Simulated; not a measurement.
# NdB5, r2SCAN: a self-consistent calculation at fixed positions

Program: an electronic-structure code (development build), plane waves with its own PAW datasets. The cell is a crystal's, with a point defect. It was generated, and needn't be a real material.

## Input

Lengths are in Å, energies in eV and positions fractional. Keys for the starting density, mixing and convergence are left out.

```yaml
crystal:
  lattice:
    - [4.103551, 0.023534, -0.002066]
    - [0.023534, 4.100206, 0.000399]
    - [-0.002066, 0.000399, 4.053239]
  atoms:
    - { symbol: Nd, position: [0.011576, 0.007198, 0.957664] }
    - { symbol: B, position: [0.24086, 0.545942, 0.523634] }
    - { symbol: B, position: [0.472961, 0.220329, 0.471887] }
    - { symbol: B, position: [0.485612, 0.785933, 0.529901] }
    - { symbol: B, position: [0.502124, 0.54576, 0.164736] }
    - { symbol: B, position: [0.510769, 0.513364, 0.745399] }
kpoints:
  mp_grid: { grid: [5, 5, 5], shift: [0.0, 0.5, 0.0] }
magnetization:
  spin_polarized: false
scf:
  occupations: { method: fermi_dirac }
  lower_state_search: standard
hamiltonian:
  pseudopotentials: { kind: paw }
  xc: r2scan
basis:
  ecutwfc: 500
```

## Result

- Free energy: -8122.9706 eV per cell, -1353.8284 eV per atom (its zero depends on the PAW datasets)
- Energy extrapolated to zero smearing: -8122.8088 eV per cell
- Valence electrons: 29
- k-points at the start of the run: 63
- Spin: not polarised

Electrons near each atom are the smooth valence density's integral over a sphere (radii in Å: Nd 1.40, B 1.15). The spheres may overlap, only waves up to 11 Å⁻¹ are summed, and the values aren't ionic charges.

| Atom | Electrons |
|---|---|
| Nd 1 | 11.45 |
| B 2 | 4.00 |
| B 3 | 3.38 |
| B 4 | 4.02 |
| B 5 | 3.16 |
| B 6 | 4.16 |

Long-wave Fourier components of the smooth valence density, as its integral over the cell times exp(-iG·r), in electrons:

| h k l | d, Å | Re | Im |
|---|---|---|---|
| 1 0 0 | 4.103 | 0.93 | -3.03 |
| 0 1 0 | 4.100 | 3.84 | 0.95 |
| 0 0 1 | 4.053 | 3.51 | 3.03 |
| 1 1 0 | 2.917 | 8.58 | -0.13 |
| 1 0 -1 | 2.885 | 7.66 | -0.02 |
| 1 -1 0 | 2.884 | 7.92 | 1.48 |
| 0 1 1 | 2.883 | 5.73 | 0.60 |
| 0 1 -1 | 2.882 | 6.36 | -1.63 |
| 1 0 1 | 2.882 | 8.12 | 2.60 |
| 1 1 -1 | 2.368 | 4.69 | -2.85 |
| 1 1 1 | 2.367 | 5.19 | 0.15 |
| 1 -1 -1 | 2.351 | 5.58 | -2.20 |
| 1 -1 1 | 2.349 | 5.02 | 0.54 |
| 2 0 0 | 2.052 | 5.00 | -0.10 |

This state isn't known to be the ground state.
